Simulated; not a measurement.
# Li2Zn2P2, r2SCAN: a self-consistent calculation at fixed positions

Program: an electronic-structure code (development build), plane waves with its own PAW datasets. The cell is strained, with displaced atoms. It was generated, and needn't be a real material.

## Input

Lengths are in Å, energies in eV and positions fractional. Keys for the starting density, mixing and convergence are left out.

```yaml
crystal:
  lattice:
    - [-2.879158, 5.622253, 2.661505]
    - [2.977184, -0.018941, 2.797412]
    - [3.067158, 2.959583, -0.108915]
  atoms:
    - { symbol: Li, position: [0.358901, 0.169273, 0.754484] }
    - { symbol: Li, position: [0.897482, 0.663663, 0.699369] }
    - { symbol: Zn, position: [0.129421, 0.403594, 0.227035] }
    - { symbol: Zn, position: [0.611652, 0.868024, 0.293856] }
    - { symbol: P, position: [0.023291, 0.037599, 0.982827] }
    - { symbol: P, position: [0.51566, 0.492652, 0.008477] }
kpoints:
  mp_grid: { grid: [3, 5, 5], shift: [0.0, 0.5, 0.5] }
magnetization:
  spin_polarized: false
scf:
  occupations: { method: fermi_dirac, width: 0.0102 }
  lower_state_search: "off"
hamiltonian:
  pseudopotentials: { kind: paw }
  xc: r2scan
basis:
  ecutwfc: 500
```

## Result

- Free energy: -8583.3368 eV per cell, -1430.5561 eV per atom (its zero depends on the PAW datasets)
- Energy extrapolated to zero smearing: -8583.3368 eV per cell
- Valence electrons: 40
- k-points at the start of the run: 38
- Spin: not polarised

Electrons near each atom are the smooth valence density's integral over a sphere (radii in Å: Li 1.40, Zn 1.40, P 1.39). The spheres may overlap, only waves up to 11 Å⁻¹ are summed, and the values aren't ionic charges.

| Atom | Electrons |
|---|---|
| Li 1 | 3.09 |
| Li 2 | 2.87 |
| Zn 3 | 11.32 |
| Zn 4 | 11.24 |
| P 5 | 4.67 |
| P 6 | 4.63 |

Long-wave Fourier components of the smooth valence density, as the integral over the cell of the density times exp(-iG·r), in electrons:

| h k l | d, Å | Re | Im |
|---|---|---|---|
| 1 0 0 | 6.479 | -0.43 | -1.53 |
| 1 0 1 | 3.593 | 1.83 | -1.98 |
| 0 1 1 | 3.590 | -0.94 | -2.03 |
| 0 0 1 | 3.485 | 3.18 | -13.7 |
| 0 1 0 | 3.452 | -1.43 | 0.78 |
| 1 -1 0 | 3.349 | 3.78 | 13.8 |
| 1 1 1 | 3.309 | 5.69 | 12.9 |
| 2 0 0 | 3.240 | 5.20 | -14.7 |
| 1 -1 -1 | 2.995 | -16.2 | -3.24 |
| 2 0 1 | 2.884 | -16.8 | -0.98 |
| 1 1 0 | 2.814 | -16.5 | 0.94 |
| 1 0 -1 | 2.723 | 2.36 | -3.60 |
| 2 -1 0 | 2.654 | -0.45 | -0.54 |
| 2 1 1 | 2.559 | -0.07 | -0.56 |

This state isn't known to be the ground state.
